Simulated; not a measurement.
# Eu3Ga4Pd4, PBE: a self-consistent calculation at fixed positions

Program: an electronic-structure code (development build), plane waves with its own PAW datasets. The cell is a known structure type with other elements put in, then strained and with its atoms displaced. It was generated, and needn't be a real material.

## Input

Lengths are in Å, energies in eV and positions fractional. Keys for the starting density, mixing and convergence are left out.

```yaml
crystal:
  lattice:
    - [-3.873418, 3.821892, 3.998537]
    - [3.911088, -3.742459, 3.956775]
    - [3.901094, 3.770136, -3.919104]
  atoms:
    - { symbol: Eu, position: [0.994647, 0.506665, 0.489039] }
    - { symbol: Eu, position: [0.486453, 0.978363, 0.478685] }
    - { symbol: Eu, position: [0.47406, 0.503909, 0.995879] }
    - { symbol: Ga, position: [0.55635, 0.574829, 0.566087] }
    - { symbol: Ga, position: [0.426772, 0.024638, 0.023505] }
    - { symbol: Ga, position: [0.001281, 0.993146, 0.423854] }
    - { symbol: Ga, position: [0.993221, 0.411359, 0.015877] }
    - { symbol: Pd, position: [0.247698, 0.238988, 0.248314] }
    - { symbol: Pd, position: [0.769269, 0.004846, 0.014391] }
    - { symbol: Pd, position: [0.016015, 0.012478, 0.739592] }
    - { symbol: Pd, position: [0.013406, 0.74794, 0.985822] }
kpoints:
  mp_grid: { grid: [3, 3, 4], shift: [0.5, 0.0, 0.5] }
magnetization:
  spin_polarized: false
scf:
  occupations: { method: fermi_dirac }
  lower_state_search: "off"
hamiltonian:
  pseudopotentials: { kind: paw }
  xc: pbe
basis:
  ecutwfc: 420
```

## Result

- Free energy: -69308.7404 eV per cell, -6300.7946 eV per atom (its zero depends on the PAW datasets)
- Energy extrapolated to zero smearing: -69307.4121 eV per cell
- Valence electrons: 175
- k-points at the start of the run: 18
- Spin: not polarised

Electrons near each atom are the smooth valence density's integral over a sphere (radii in Å: Eu 1.40, Ga 1.40, Pd 1.40). The spheres may overlap, only waves up to 11 Å⁻¹ are summed, and the values aren't ionic charges.

| Atom | Electrons |
|---|---|
| Eu 1 | 14.70 |
| Eu 2 | 14.74 |
| Eu 3 | 14.71 |
| Ga 4 | 12.19 |
| Ga 5 | 12.13 |
| Ga 6 | 12.57 |
| Ga 7 | 12.16 |
| Pd 8 | 17.57 |
| Pd 9 | 17.40 |
| Pd 10 | 17.62 |
| Pd 11 | 17.40 |

Long-wave Fourier components of the smooth valence density, as its integral over the cell times exp(-iG·r), in electrons:

| h k l | d, Å | Re | Im |
|---|---|---|---|
| 0 1 0 | 5.600 | 21.2 | -0.99 |
| 1 0 0 | 5.548 | 21.7 | -6.72 |
| 1 0 -1 | 5.547 | 18.6 | -3.40 |
| 0 0 1 | 5.463 | 18.8 | -5.98 |
| 0 1 -1 | 5.436 | 19.8 | -1.75 |
| 1 -1 0 | 5.425 | 20.6 | 0.83 |
| 1 1 -1 | 3.977 | -0.20 | -0.90 |
| 1 -1 -1 | 3.906 | -2.90 | -2.94 |
| 1 -1 1 | 3.795 | -1.34 | 4.95 |
| 1 1 0 | 3.248 | -8.64 | 5.85 |
| 2 0 -1 | 3.220 | -17.6 | -5.64 |
| 0 1 1 | 3.212 | -12.8 | 0.71 |
| 0 2 -1 | 3.195 | -15.5 | -8.03 |
| 1 1 -2 | 3.183 | -6.14 | 12.1 |

This state isn't known to be the ground state.
